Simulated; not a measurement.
# B, a composed functional: a self-consistent calculation at fixed positions

Program: an electronic-structure code (development build), plane waves with its own PAW datasets. The system is an isolated atom, molecule or cluster in a periodic box.

## Input

Lengths are in Å, energies in eV and positions fractional. Keys for the starting density, mixing and convergence are left out.

```yaml
crystal:
  lattice:
    - [11.690391, 0.0, 0.0]
    - [0.0, 9.502747, 0.0]
    - [0.0, 0.0, 11.422728]
  atoms:
    - { symbol: B, position: [0.382477, 0.389496, 0.407459] }
kpoints:
  mp_grid: { grid: [1, 1, 1], shift: [0.0, 0.0, 0.0] }
magnetization:
  spin_polarized: false
scf:
  occupations: { method: fermi_dirac }
  lower_state_search: "off"
hamiltonian:
  pseudopotentials: { kind: paw }
  xc: { exchange: { rpw86: 0.49, pbe: 0.51 }, correlation: pbesol }
basis:
  ecutwfc: 420
```

## Result

- Free energy: -151.6134 eV per cell, -151.6134 eV per atom (its zero depends on the PAW datasets)
- Energy extrapolated to zero smearing: -151.4783 eV per cell
- Valence electrons: 3
- k-points at the start of the run: 1
- Spin: not polarised

Electrons near each atom are the smooth valence density's integral over a sphere (radii in Å: B 1.15). The spheres may overlap, only waves up to 11 Å⁻¹ are summed, and the values aren't ionic charges.

| Atom | Electrons |
|---|---|
| B 1 | 1.88 |

Long-wave Fourier components of the smooth valence density, as its integral over the cell times exp(-iG·r), in electrons:

| h k l | d, Å | Re | Im |
|---|---|---|---|
| 1 0 0 | 11.690 | -2.07 | -1.88 |
| 0 0 1 | 11.423 | -2.33 | -1.53 |
| 0 1 0 | 9.503 | -2.07 | -1.73 |
| 1 0 1 | 8.170 | 0.65 | 2.52 |
| 1 0 -1 | 8.170 | 2.57 | 0.41 |
| 1 1 0 | 7.374 | 0.35 | 2.50 |
| 1 -1 0 | 7.374 | 2.52 | 0.11 |
| 0 1 1 | 7.305 | 0.73 | 2.40 |
| 0 1 -1 | 7.305 | 2.50 | 0.28 |
| 1 1 1 | 6.195 | 1.01 | -2.12 |
| 1 1 -1 | 6.195 | -1.55 | -1.77 |
| 1 -1 1 | 6.195 | -1.90 | -1.38 |
| 1 -1 -1 | 6.195 | -2.02 | 1.20 |
| 2 0 0 | 5.845 | 0.21 | 2.27 |

This state isn't known to be the ground state.
